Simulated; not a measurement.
# IAs4O6K, PBE: a self-consistent calculation at fixed positions

Program: an electronic-structure code (development build), plane waves with its own PAW datasets. The cell is strained, with displaced atoms. It was generated, and needn't be a real material.

## Input

Lengths are in Å, energies in eV and positions fractional. Keys for the starting density, mixing and convergence are left out.

```yaml
crystal:
  lattice:
    - [2.700235, 4.612485, 0.045901]
    - [-2.575731, 4.540602, 0.036207]
    - [0.016844, 0.082369, 9.085995]
  atoms:
    - { symbol: I, position: [0.997043, 0.995332, 0.980451] }
    - { symbol: As, position: [0.352235, 0.327301, 0.215505] }
    - { symbol: As, position: [0.667106, 0.671027, 0.211865] }
    - { symbol: As, position: [0.327156, 0.311648, 0.795329] }
    - { symbol: As, position: [0.673137, 0.689839, 0.794498] }
    - { symbol: O, position: [0.531288, 0.498333, 0.321793] }
    - { symbol: O, position: [0.494572, 0.001139, 0.333275] }
    - { symbol: O, position: [0.986597, 0.50104, 0.289759] }
    - { symbol: O, position: [0.011585, 0.479653, 0.664852] }
    - { symbol: O, position: [0.498623, 0.980739, 0.673279] }
    - { symbol: O, position: [0.476144, 0.520338, 0.664786] }
    - { symbol: K, position: [0.002838, 0.996898, 0.513187] }
kpoints:
  mp_grid: { grid: [4, 4, 2], shift: [0.5, 0.5, 0.0] }
magnetization:
  spin_polarized: false
scf:
  occupations: { method: fermi_dirac }
  lower_state_search: "off"
hamiltonian:
  pseudopotentials: { kind: paw }
  xc: pbe
basis:
  ecutwfc: 420
```

## Result

- Free energy: -31878.2711 eV per cell, -2656.5226 eV per atom (its zero depends on the PAW datasets)
- Energy extrapolated to zero smearing: -31878.2711 eV per cell
- Valence electrons: 122
- k-points at the start of the run: 16
- Spin: not polarised

Electrons near each atom are the smooth valence density's integral over a sphere (radii in Å: I 1.40, As 1.40, O 0.95, K 1.40). The spheres may overlap, only waves up to 11 Å⁻¹ are summed, and the values aren't ionic charges.

| Atom | Electrons |
|---|---|
| I 1 | 15.10 |
| As 2 | 14.80 |
| As 3 | 15.73 |
| As 4 | 14.43 |
| As 5 | 14.65 |
| O 6 | 5.80 |
| O 7 | 5.73 |
| O 8 | 5.92 |
| O 9 | 5.63 |
| O 10 | 5.79 |
| O 11 | 5.54 |
| K 12 | 7.79 |

Long-wave Fourier components of the smooth valence density, as the integral over the cell of the density times exp(-iG·r), in electrons:

| h k l | d, Å | Re | Im |
|---|---|---|---|
| 0 0 1 | 9.085 | 6.24 | 1.59 |
| 1 0 0 | 4.624 | -15.2 | 1.07 |
| 1 1 0 | 4.575 | -17.9 | -1.08 |
| 0 0 2 | 4.542 | -41.0 | 1.88 |
| 0 1 0 | 4.517 | -11.1 | 1.11 |
| 1 0 1 | 4.141 | 9.03 | 4.52 |
| 1 1 1 | 4.116 | 3.19 | 0.40 |
| 1 0 -1 | 4.101 | 3.19 | -2.80 |
| 1 1 -1 | 4.057 | 3.45 | 2.70 |
| 0 1 1 | 4.054 | 4.22 | 5.38 |
| 0 1 -1 | 4.035 | 5.79 | -4.98 |
| 1 0 2 | 3.260 | 36.8 | -0.65 |
| 1 1 2 | 3.253 | 42.0 | 1.19 |
| 1 0 -2 | 3.221 | 38.6 | -0.75 |

This state isn't known to be the ground state.
